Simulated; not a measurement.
# SnCoS4Cu, a composed functional: a self-consistent calculation at fixed positions

Program: an electronic-structure code (development build), plane waves with its own PAW datasets. The cell is a crystal's, with a point defect. It was generated, and needn't be a real material.

## Input

Lengths are in Å, energies in eV and positions fractional. Keys for the starting density, mixing and convergence are left out.

```yaml
crystal:
  lattice:
    - [0.064206, 5.279721, -0.074523]
    - [5.293422, 0.064206, -0.003161]
    - [2.681974, 2.746471, -5.302262]
  atoms:
    - { symbol: Sn, position: [0.53821, 0.489592, 0.000983] }
    - { symbol: Co, position: [0.002681, 0.015745, 0.011623] }
    - { symbol: S, position: [0.391055, 0.354059, 0.735099] }
    - { symbol: S, position: [0.599594, 0.108296, 0.246049] }
    - { symbol: S, position: [0.847738, 0.892396, 0.735069] }
    - { symbol: S, position: [0.093478, 0.587654, 0.321277] }
    - { symbol: Cu, position: [0.734973, 0.267483, 0.506401] }
kpoints:
  mp_grid: { grid: [4, 4, 4], shift: [0.0, 0.0, 0.5] }
magnetization:
  spin_polarized: false
scf:
  occupations: { method: fermi_dirac }
  lower_state_search: "off"
hamiltonian:
  pseudopotentials: { kind: paw }
  xc: { exchange: { b88: 0.12, slater: 0.88 }, correlation: pbe }
basis:
  ecutwfc: 420
```

## Result

- Free energy: -20867.0508 eV per cell, -2981.0073 eV per atom (its zero depends on the PAW datasets)
- Energy extrapolated to zero smearing: -20866.9070 eV per cell
- Valence electrons: 74
- k-points at the start of the run: 32
- Spin: not polarised

Electrons near each atom are the smooth valence density's integral over a sphere (radii in Å: Sn 1.40, Co 1.39, S 1.32, Cu 1.40). The spheres may overlap, only waves up to 11 Å⁻¹ are summed, and the values aren't ionic charges.

| Atom | Electrons |
|---|---|
| Sn 1 | 12.71 |
| Co 2 | 16.51 |
| S 3 | 5.52 |
| S 4 | 5.51 |
| S 5 | 5.41 |
| S 6 | 5.27 |
| Cu 7 | 19.32 |

Long-wave Fourier components of the smooth valence density, as its integral over the cell times exp(-iG·r), in electrons:

| h k l | d, Å | Re | Im |
|---|---|---|---|
| 0 0 1 | 5.262 | 6.51 | -0.08 |
| 1 0 1 | 4.771 | 3.19 | -15.0 |
| 0 1 1 | 4.729 | 7.97 | 13.1 |
| 0 1 0 | 4.727 | 2.56 | -20.0 |
| 1 0 0 | 4.665 | 2.05 | 19.8 |
| 1 1 1 | 3.783 | 6.98 | -3.50 |
| 1 -1 0 | 3.692 | 6.90 | -4.81 |
| 1 1 2 | 3.102 | 36.0 | -16.6 |
| 1 -1 1 | 3.050 | 35.2 | 10.1 |
| 1 1 0 | 3.042 | 33.1 | 7.08 |
| 1 -1 -1 | 2.995 | 34.9 | -6.69 |
| 1 0 2 | 2.960 | 6.78 | 15.1 |
| 0 1 2 | 2.925 | -0.85 | -18.1 |
| 0 1 -1 | 2.923 | 6.48 | 12.3 |

This state isn't known to be the ground state.
